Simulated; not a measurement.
# Be2, PBEsol with spin-orbit coupling: a self-consistent calculation at fixed positions

Program: an electronic-structure code (development build), plane waves with its own PAW datasets. The cell matches entry 9012014 of the Crystallography Open Database, at 0.980 times its volume per atom.

## Input

Lengths are in Å, energies in eV and positions fractional. Keys for the starting density, mixing and convergence are left out.

```yaml
crystal:
  lattice:
    - [2.27793548, 0.0, 0.0]
    - [-1.13896774, 1.97275053, 0.0]
    - [0.0, 0.0, 3.56908345]
  atoms:
    - { symbol: Be, position: [0.33333, 0.66667, 0.25] }
    - { symbol: Be, position: [0.66666, 0.33333, 0.75] }
kpoints:
  mp_grid: { grid: [9, 9, 5], shift: [0.0, 0.0, 0.0] }
magnetization:
  noncollinear: true
  spin_orbit: true
scf:
  occupations: { method: gaussian, width: 0.0588 }
hamiltonian:
  pseudopotentials: { kind: paw_fr }
  xc: pbesol
basis:
  ecutwfc: 420
```

## Result

- Free energy: -180.7082 eV per cell, -90.3541 eV per atom (its zero depends on the PAW datasets)
- Energy extrapolated to zero smearing: -180.7080 eV per cell
- Valence electrons: 4
- k-points at the start of the run: 36
- Spin: spinor wavefunctions, with every site's spin moment under 0.01 μB

Electrons near each atom are the smooth valence density's integral over a sphere (radii in Å: Be 1.31). The spheres may overlap, only waves up to 11 Å⁻¹ are summed, and the values aren't ionic charges.

| Atom | Electrons |
|---|---|
| Be 1 | 2.36 |
| Be 2 | 2.36 |

Long-wave Fourier components of the smooth valence density, as its integral over the cell times exp(-iG·r), in electrons:

| h k l | d, Å | Re | Im |
|---|---|---|---|
| 1 0 0 | 1.973 | -0.08 | 0.00 |
| 1 -1 0 | 1.973 | -0.08 | 0.00 |
| 0 1 0 | 1.973 | -0.08 | 0.00 |
| 0 0 2 | 1.784 | 0.07 | 0.00 |
| 1 0 1 | 1.727 | 0.09 | 0.00 |
| 1 0 -1 | 1.727 | -0.09 | 0.00 |
| 1 -1 1 | 1.727 | -0.09 | 0.00 |
| 1 -1 -1 | 1.727 | 0.09 | 0.00 |
| 0 1 1 | 1.727 | -0.09 | 0.00 |
| 0 1 -1 | 1.727 | 0.09 | 0.00 |
| 0 1 2 | 1.323 | -0.04 | 0.00 |
| 0 1 -2 | 1.323 | -0.04 | 0.00 |
| 1 0 2 | 1.323 | -0.04 | 0.00 |
| 1 0 -2 | 1.323 | -0.04 | 0.00 |

This state isn't known to be the ground state.
